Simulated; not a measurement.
# Y3Pd3Tl3, PBEsol: a self-consistent calculation at fixed positions

Program: an electronic-structure code (development build), plane waves with its own PAW datasets. The cell is a known structure type with other elements put in, at an estimated volume. It was generated, and needn't be a real material.

## Input

Lengths are in Å, energies in eV and positions fractional. Keys for the starting density, mixing and convergence are left out.

```yaml
crystal:
  lattice:
    - [3.842456, 6.655327, 0.0]
    - [-3.842456, 6.655327, 0.0]
    - [0.0, 0.0, 3.841956]
  atoms:
    - { symbol: "Y", position: [0.6, 0.4, 0.5] }
    - { symbol: "Y", position: [0.4, 0.0, 0.5] }
    - { symbol: "Y", position: [0.0, 0.6, 0.5] }
    - { symbol: Pd, position: [0.0, 0.0, 0.5] }
    - { symbol: Pd, position: [0.3333, 0.3334, 0.0] }
    - { symbol: Pd, position: [0.6667, 0.6666, 0.0] }
    - { symbol: Tl, position: [0.26, 0.74, 0.0] }
    - { symbol: Tl, position: [0.74, 0.0, 0.0] }
    - { symbol: Tl, position: [0.0, 0.26, 0.0] }
kpoints:
  mp_grid: { grid: [3, 3, 5], shift: [0.0, 0.0, 0.0] }
magnetization:
  spin_polarized: false
scf:
  occupations: { method: fermi_dirac, width: 0.0854 }
  lower_state_search: "off"
hamiltonian:
  pseudopotentials: { kind: paw }
  xc: pbesol
basis:
  ecutwfc: 420
```

## Result

- Free energy: -65998.5869 eV per cell, -7333.1763 eV per atom (its zero depends on the PAW datasets)
- Energy extrapolated to zero smearing: -65998.4967 eV per cell
- Valence electrons: 126
- k-points at the start of the run: 12
- Spin: not polarised

Electrons near each atom are the smooth valence density's integral over a sphere (radii in Å: Y 1.40, Pd 1.40, Tl 1.40). The spheres may overlap, only waves up to 11 Å⁻¹ are summed, and the values aren't ionic charges.

| Atom | Electrons |
|---|---|
| Y 1 | 8.84 |
| Y 2 | 8.84 |
| Y 3 | 8.84 |
| Pd 4 | 17.43 |
| Pd 5 | 17.34 |
| Pd 6 | 17.34 |
| Tl 7 | 11.47 |
| Tl 8 | 11.47 |
| Tl 9 | 11.47 |

Long-wave Fourier components of the smooth valence density, as its integral over the cell times exp(-iG·r), in electrons:

| h k l | d, Å | Re | Im |
|---|---|---|---|
| 0 1 0 | 6.655 | 4.18 | 0.00 |
| 1 0 0 | 6.655 | 4.20 | 0.00 |
| 1 1 0 | 6.655 | 4.20 | 0.00 |
| 1 -1 0 | 3.842 | 22.7 | 4.20 |
| 1 2 0 | 3.842 | 22.7 | 4.20 |
| 2 1 0 | 3.842 | 22.7 | -4.20 |
| 0 0 1 | 3.842 | 19.7 | 0.00 |
| 0 2 0 | 3.328 | 1.87 | 0.00 |
| 2 0 0 | 3.328 | 1.84 | 0.00 |
| 2 2 0 | 3.328 | 1.84 | 0.00 |
| 0 1 1 | 3.327 | -14.9 | 0.00 |
| 0 1 -1 | 3.327 | -14.9 | 0.00 |
| 1 0 1 | 3.327 | -14.9 | 0.00 |
| 1 0 -1 | 3.327 | -14.9 | 0.00 |

This state isn't known to be the ground state.
